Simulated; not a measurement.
# CuF5Fe, r2SCAN +U: a self-consistent calculation at fixed positions

Program: an electronic-structure code (development build), plane waves with its own PAW datasets. The cell is a known structure type with other elements put in, then strained and with its atoms displaced. It was generated, and needn't be a real material.

## Input

Lengths are in Å, energies in eV and positions fractional. Keys for the starting density, mixing and convergence are left out.

```yaml
crystal:
  lattice:
    - [5.256642, 0.044871, -0.089645]
    - [0.070883, 4.626217, 0.052224]
    - [-0.602234, -1.005679, 3.328892]
  atoms:
    - { symbol: Cu, position: [0.990003, 0.997815, 0.007057] }
    - { symbol: F, position: [0.138014, 0.274974, 0.816525] }
    - { symbol: F, position: [0.858843, 0.73489, 0.172589] }
    - { symbol: F, position: [0.515884, 0.506715, 0.497148] }
    - { symbol: F, position: [0.690124, 0.140894, 0.882613] }
    - { symbol: F, position: [0.309988, 0.859345, 0.111498] }
    - { symbol: Fe, position: [0.50637, 0.508762, 0.99786] }
kpoints:
  mp_grid: { grid: [4, 4, 5], shift: [0.5, 0.5, 0.5] }
magnetization:
  spin_polarized: true
scf:
  occupations: { method: fermi_dirac }
hamiltonian:
  pseudopotentials: { kind: paw }
  xc: r2scan
  hubbard:
    projectors: all-electron-ortho-atomic
    sites:
      - { species: Cu, l: d, u_eff: 2.08 }
      - { species: Fe, l: d, u_eff: 3.64 }
      - { species: F, l: p, u_eff: 0.0 }
    v: [{ species: [Cu, F], l: [d, p], v: 0.76, r_cut: 2.037 }]
basis:
  ecutwfc: 500
```

## Result

- Free energy: -15164.5629 eV per cell, -2166.3661 eV per atom (its zero depends on the PAW datasets)
- Energy extrapolated to zero smearing: -15164.5629 eV per cell
- Valence electrons: 70
- k-points at the start of the run: 40
- Spin: collinear
- Total spin moment of the cell: about -4.0 μB

Electrons near each atom are the smooth valence density's integral over a sphere (radii in Å: Cu 1.40, F 0.96, Fe 1.40). The spheres may overlap, only waves up to 11 Å⁻¹ are summed, and the values aren't ionic charges. The spin moments are the program's own, from other spheres that don't overlap.

| Atom | Electrons | Spin moment, μB |
|---|---|---|
| Cu 1 | 20.31 | 0.71 |
| F 2 | 6.75 | -0.01 |
| F 3 | 6.84 | -0.01 |
| F 4 | 6.91 | -0.16 |
| F 5 | 6.85 | -0.03 |
| F 6 | 6.82 | -0.05 |
| Fe 7 | 16.39 | -3.92 |

Long-wave Fourier components of the smooth valence density, as its integral over the cell times exp(-iG·r), in electrons:

| h k l | d, Å | Re | Im |
|---|---|---|---|
| 1 0 0 | 5.160 | 0.43 | 2.31 |
| 0 1 0 | 4.444 | 3.55 | 1.23 |
| 1 -1 0 | 3.419 | 29.4 | 0.92 |
| 0 0 1 | 3.329 | 34.5 | -0.27 |
| 1 1 0 | 3.318 | 28.0 | -0.58 |
| 0 1 -1 | 3.111 | -2.04 | 1.98 |
| 1 0 -1 | 3.077 | 7.96 | 1.52 |
| 1 1 -1 | 2.870 | 20.3 | 1.72 |
| 1 0 1 | 2.583 | 9.09 | 0.39 |
| 2 0 0 | 2.580 | 19.2 | -0.15 |
| 1 -1 1 | 2.497 | 5.69 | 0.10 |
| 0 1 1 | 2.368 | 25.0 | 0.10 |
| 1 -1 -1 | 2.287 | 21.1 | 1.68 |
| 2 -1 0 | 2.261 | 8.31 | 2.80 |

This state isn't known to be the ground state.
